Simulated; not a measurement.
# Ge2Ni2S8Li4, a composed functional: a self-consistent calculation at fixed positions

Program: an electronic-structure code (development build), plane waves with its own PAW datasets. The cell is a known structure type with other elements put in, at an estimated volume. It was generated, and needn't be a real material.

## Input

Lengths are in Å, energies in eV and positions fractional. Keys for the starting density, mixing and convergence are left out.

```yaml
crystal:
  lattice:
    - [6.16558, 0.0, 0.0]
    - [0.0, 6.475199, 0.0]
    - [-0.09493, 0.0, 7.769663]
  atoms:
    - { symbol: Ge, position: [0.8108, 0.3221, 0.0222] }
    - { symbol: Ge, position: [0.3108, 0.6779, 0.5222] }
    - { symbol: Ni, position: [0.3098, 0.1776, 0.7667] }
    - { symbol: Ni, position: [0.8098, 0.8224, 0.2667] }
    - { symbol: S, position: [0.1709, 0.3152, 0.0132] }
    - { symbol: S, position: [0.6709, 0.6848, 0.5132] }
    - { symbol: S, position: [0.6824, 0.1812, 0.7831] }
    - { symbol: S, position: [0.1824, 0.8188, 0.2831] }
    - { symbol: S, position: [0.6945, 0.648, 0.0291] }
    - { symbol: S, position: [0.1945, 0.352, 0.5291] }
    - { symbol: S, position: [0.6965, 0.1572, 0.2561] }
    - { symbol: S, position: [0.1965, 0.8428, 0.7561] }
    - { symbol: Li, position: [0.307, 0.173, 0.287] }
    - { symbol: Li, position: [0.807, 0.827, 0.787] }
    - { symbol: Li, position: [0.314, 0.672, 0.995] }
    - { symbol: Li, position: [0.814, 0.328, 0.495] }
kpoints:
  mp_grid: { grid: [3, 3, 3], shift: [0.5, 0.5, 0.5] }
magnetization:
  spin_polarized: false
scf:
  occupations: { method: fermi_dirac, width: 0.0616 }
  lower_state_search: "off"
hamiltonian:
  pseudopotentials: { kind: paw }
  xc:
    exchange: { pbe: { weight: 1.0, kappa: 0.506, mu: 0.1769 } }
    correlation: { pbe: { weight: 1.0, beta: 0.0374 } }
basis:
  ecutwfc: 420
```

## Result

- Free energy: -28199.2726 eV per cell, -1762.4545 eV per atom (its zero depends on the PAW datasets)
- Energy extrapolated to zero smearing: -28199.1270 eV per cell
- Valence electrons: 124
- k-points at the start of the run: 10
- Spin: not polarised

Electrons near each atom are the smooth valence density's integral over a sphere (radii in Å: Ge 1.40, Ni 1.38, S 1.32, Li 1.40). The spheres may overlap, only waves up to 11 Å⁻¹ are summed, and the values aren't ionic charges.

| Atom | Electrons |
|---|---|
| Ge 1 | 13.42 |
| Ge 2 | 13.42 |
| Ni 3 | 17.69 |
| Ni 4 | 17.69 |
| S 5 | 5.37 |
| S 6 | 5.37 |
| S 7 | 5.37 |
| S 8 | 5.37 |
| S 9 | 5.41 |
| S 10 | 5.41 |
| S 11 | 5.41 |
| S 12 | 5.41 |
| Li 13 | 2.97 |
| Li 14 | 2.97 |
| Li 15 | 2.95 |
| Li 16 | 2.95 |

Long-wave Fourier components of the smooth valence density, as its integral over the cell times exp(-iG·r), in electrons:

| h k l | d, Å | Re | Im |
|---|---|---|---|
| 0 1 0 | 6.475 | 3.38 | 0.00 |
| 0 1 1 | 4.974 | 22.5 | -21.4 |
| 0 1 -1 | 4.974 | -22.5 | -21.4 |
| 1 0 -1 | 4.858 | -23.1 | 28.6 |
| 1 0 1 | 4.801 | 36.1 | 5.13 |
| 1 1 0 | 4.465 | -6.69 | 1.94 |
| 1 -1 0 | 4.465 | 6.69 | -1.94 |
| 1 1 -1 | 3.886 | -12.9 | -5.05 |
| 1 -1 -1 | 3.886 | -12.9 | -5.05 |
| 0 0 2 | 3.885 | -8.17 | 2.19 |
| 1 1 1 | 3.857 | 6.37 | -12.4 |
| 1 -1 1 | 3.857 | 6.37 | -12.4 |
| 0 1 2 | 3.331 | -35.9 | 8.77 |
| 0 1 -2 | 3.331 | -35.9 | -8.77 |

This state isn't known to be the ground state.
